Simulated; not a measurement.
# Dy4Ge4Al2, r2SCAN: a self-consistent calculation at fixed positions

Program: an electronic-structure code (development build), plane waves with its own PAW datasets. The cell is a slab in vacuum. It was generated, and needn't be a real material.

## Input

Lengths are in Å, energies in eV and positions fractional. Keys for the starting density, mixing and convergence are left out.

```yaml
crystal:
  lattice:
    - [6.94339, 0.0, 0.0]
    - [0.028508, -4.455631, 0.0]
    - [0.0, 0.0, 16.963803]
  atoms:
    - { symbol: Dy, position: [0.212527, 0.567179, 0.389145] }
    - { symbol: Dy, position: [0.338604, 0.55967, 0.189762] }
    - { symbol: Dy, position: [0.827328, 0.590563, 0.25228] }
    - { symbol: Dy, position: [0.654537, 0.541213, 0.035702] }
    - { symbol: Ge, position: [0.650508, 0.963608, 0.151981] }
    - { symbol: Ge, position: [0.904294, 0.070251, 0.378884] }
    - { symbol: Ge, position: [0.389124, 0.026332, 0.049441] }
    - { symbol: Ge, position: [0.16592, 0.013721, 0.249644] }
    - { symbol: Al, position: [0.015621, 0.967386, 0.109649] }
    - { symbol: Al, position: [0.546912, 0.016534, 0.306378] }
kpoints:
  mp_grid: { grid: [3, 4, 1], shift: [0.5, 0.5, 0.0] }
magnetization:
  spin_polarized: false
scf:
  occupations: { method: gaussian, width: 0.0434 }
  lower_state_search: standard
hamiltonian:
  pseudopotentials: { kind: paw }
  xc: r2scan
basis:
  ecutwfc: 500
```

## Result

- Free energy: -60746.9524 eV per cell, -6074.6952 eV per atom (its zero depends on the PAW datasets)
- Energy extrapolated to zero smearing: -60746.9131 eV per cell
- Valence electrons: 142
- k-points at the start of the run: 6
- Spin: not polarised

Electrons near each atom are the smooth valence density's integral over a sphere (radii in Å: Dy 1.40, Ge 1.40, Al 1.40). The spheres may overlap, only waves up to 11 Å⁻¹ are summed, and the values aren't ionic charges.

| Atom | Electrons |
|---|---|
| Dy 1 | 17.76 |
| Dy 2 | 17.95 |
| Dy 3 | 17.89 |
| Dy 4 | 17.86 |
| Ge 5 | 13.25 |
| Ge 6 | 12.81 |
| Ge 7 | 12.95 |
| Ge 8 | 13.15 |
| Al 9 | 1.90 |
| Al 10 | 1.92 |

Long-wave Fourier components of the smooth valence density, as the integral over the cell of the density times exp(-iG·r), in electrons:

| h k l | d, Å | Re | Im |
|---|---|---|---|
| 0 0 1 | 16.964 | 23.5 | -98.2 |
| 0 0 2 | 8.482 | -19.8 | -9.90 |
| 1 0 0 | 6.943 | -7.21 | -3.22 |
| 1 0 1 | 6.426 | -41.1 | 9.62 |
| 1 0 -1 | 6.426 | -29.8 | 17.7 |
| 0 0 3 | 5.655 | 11.5 | -12.4 |
| 1 0 2 | 5.373 | -9.24 | 39.8 |
| 1 0 -2 | 5.373 | -27.7 | -27.8 |
| 0 1 0 | 4.456 | -9.41 | 19.6 |
| 1 0 3 | 4.385 | 6.40 | 17.9 |
| 1 0 -3 | 4.385 | 9.94 | -5.69 |
| 0 1 1 | 4.309 | 17.4 | 10.2 |
| 0 1 -1 | 4.309 | -14.5 | -1.10 |
| 0 0 4 | 4.241 | 5.13 | 3.28 |

This state isn't known to be the ground state. Spin polarisation was switched off, and a magnetic state may lie much lower.
